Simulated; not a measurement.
# Se2SmCs, a composed functional: a self-consistent calculation at fixed positions

Program: an electronic-structure code (development build), plane waves with its own PAW datasets. The cell is a known structure type with other elements put in, at an estimated volume. It was generated, and needn't be a real material.

## Input

Lengths are in Å, energies in eV and positions fractional. Keys for the starting density, mixing and convergence are left out.

```yaml
crystal:
  lattice:
    - [2.191205, 3.795275, 0.0]
    - [-2.191205, 3.795275, 0.0]
    - [0.0, -2.530184, 8.071122]
  atoms:
    - { symbol: Se, position: [0.2337, 0.2337, 0.7011] }
    - { symbol: Se, position: [0.7663, 0.7663, 0.2989] }
    - { symbol: Sm, position: [0.5, 0.5, 0.5] }
    - { symbol: Cs, position: [0.0, 0.0, 0.0] }
kpoints:
  mp_grid: { grid: [5, 5, 3], shift: [0.0, 0.0, 0.0] }
magnetization:
  spin_polarized: false
scf:
  occupations: { method: fermi_dirac }
  lower_state_search: standard
hamiltonian:
  pseudopotentials: { kind: paw }
  xc: { exchange: r2scan, correlation: pbe }
basis:
  ecutwfc: 500
```

## Result

- Free energy: -24900.6639 eV per cell, -6225.1660 eV per atom (its zero depends on the PAW datasets)
- Energy extrapolated to zero smearing: -24900.5568 eV per cell
- Valence electrons: 57
- k-points at the start of the run: 24
- Spin: not polarised

Electrons near each atom are the smooth valence density's integral over a sphere (radii in Å: Se 1.40, Sm 1.40, Cs 1.40). The spheres may overlap, only waves up to 11 Å⁻¹ are summed, and the values aren't ionic charges.

| Atom | Electrons |
|---|---|
| Se 1 | 15.12 |
| Se 2 | 15.12 |
| Sm 3 | 13.50 |
| Cs 4 | 6.74 |

Long-wave Fourier components of the smooth valence density, as its integral over the cell times exp(-iG·r), in electrons:

| h k l | d, Å | Re | Im |
|---|---|---|---|
| 0 0 1 | 8.071 | -16.0 | 0.00 |
| 0 0 2 | 4.036 | -5.54 | 0.00 |
| 1 1 -1 | 3.749 | -3.39 | 0.00 |
| 0 1 0 | 3.749 | -3.40 | 0.00 |
| 1 0 0 | 3.749 | -3.40 | 0.00 |
| 1 1 0 | 3.622 | -9.83 | 0.00 |
| 0 1 -1 | 3.622 | -9.80 | 0.00 |
| 1 0 -1 | 3.622 | -9.80 | 0.00 |
| 1 1 -2 | 3.216 | 33.6 | 0.00 |
| 0 1 1 | 3.216 | 33.6 | 0.00 |
| 1 0 1 | 3.216 | 33.6 | 0.00 |
| 1 1 1 | 2.987 | 5.09 | 0.00 |
| 0 1 -2 | 2.987 | 5.07 | 0.00 |
| 1 0 -2 | 2.987 | 5.07 | 0.00 |

This state isn't known to be the ground state.
